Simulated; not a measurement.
# CaZn3, PBE: a self-consistent calculation at fixed positions

Program: an electronic-structure code (development build), plane waves with its own PAW datasets. The cell is a known structure type with other elements put in, at an estimated volume. It was generated, and needn't be a real material.

## Input

Lengths are in Å, energies in eV and positions fractional. Keys for the starting density, mixing and convergence are left out.

```yaml
crystal:
  lattice:
    - [4.050686, 0.0, 0.0]
    - [0.0, 4.050686, 0.0]
    - [0.0, 0.0, 4.050686]
  atoms:
    - { symbol: Ca, position: [0.0, 0.0, 0.0] }
    - { symbol: Zn, position: [0.0, 0.5, 0.5] }
    - { symbol: Zn, position: [0.5, 0.0, 0.5] }
    - { symbol: Zn, position: [0.5, 0.5, 0.0] }
kpoints:
  mp_grid: { grid: [5, 5, 5], shift: [0.5, 0.5, 0.5] }
magnetization:
  spin_polarized: false
scf:
  occupations: { method: fermi_dirac }
  lower_state_search: "off"
hamiltonian:
  pseudopotentials: { kind: paw }
  xc: pbe
basis:
  ecutwfc: 420
```

## Result

- Free energy: -11773.7745 eV per cell, -2943.4436 eV per atom (its zero depends on the PAW datasets)
- Energy extrapolated to zero smearing: -11773.7289 eV per cell
- Valence electrons: 46
- k-points at the start of the run: 10
- Spin: not polarised

Electrons near each atom are the smooth valence density's integral over a sphere (radii in Å: Ca 1.40, Zn 1.40). The spheres may overlap, only waves up to 11 Å⁻¹ are summed, and the values aren't ionic charges.

| Atom | Electrons |
|---|---|
| Ca 1 | 8.61 |
| Zn 2 | 11.20 |
| Zn 3 | 11.20 |
| Zn 4 | 11.20 |

Long-wave Fourier components of the smooth valence density, as its integral over the cell times exp(-iG·r), in electrons:

| h k l | d, Å | Re | Im |
|---|---|---|---|
| 0 0 1 | 4.051 | -2.69 | 0.00 |
| 0 1 0 | 4.051 | -2.69 | 0.00 |
| 1 0 0 | 4.051 | -2.69 | 0.00 |
| 0 1 1 | 2.864 | -2.80 | 0.00 |
| 0 1 -1 | 2.864 | -2.80 | 0.00 |
| 1 0 1 | 2.864 | -2.80 | 0.00 |
| 1 0 -1 | 2.864 | -2.80 | 0.00 |
| 1 1 0 | 2.864 | -2.80 | 0.00 |
| 1 -1 0 | 2.864 | -2.80 | 0.00 |
| 1 1 1 | 2.339 | 25.9 | 0.00 |
| 1 1 -1 | 2.339 | 25.9 | 0.00 |
| 1 -1 1 | 2.339 | 25.9 | 0.00 |
| 1 -1 -1 | 2.339 | 25.9 | 0.00 |
| 0 0 2 | 2.025 | 22.9 | 0.00 |

This state isn't known to be the ground state.
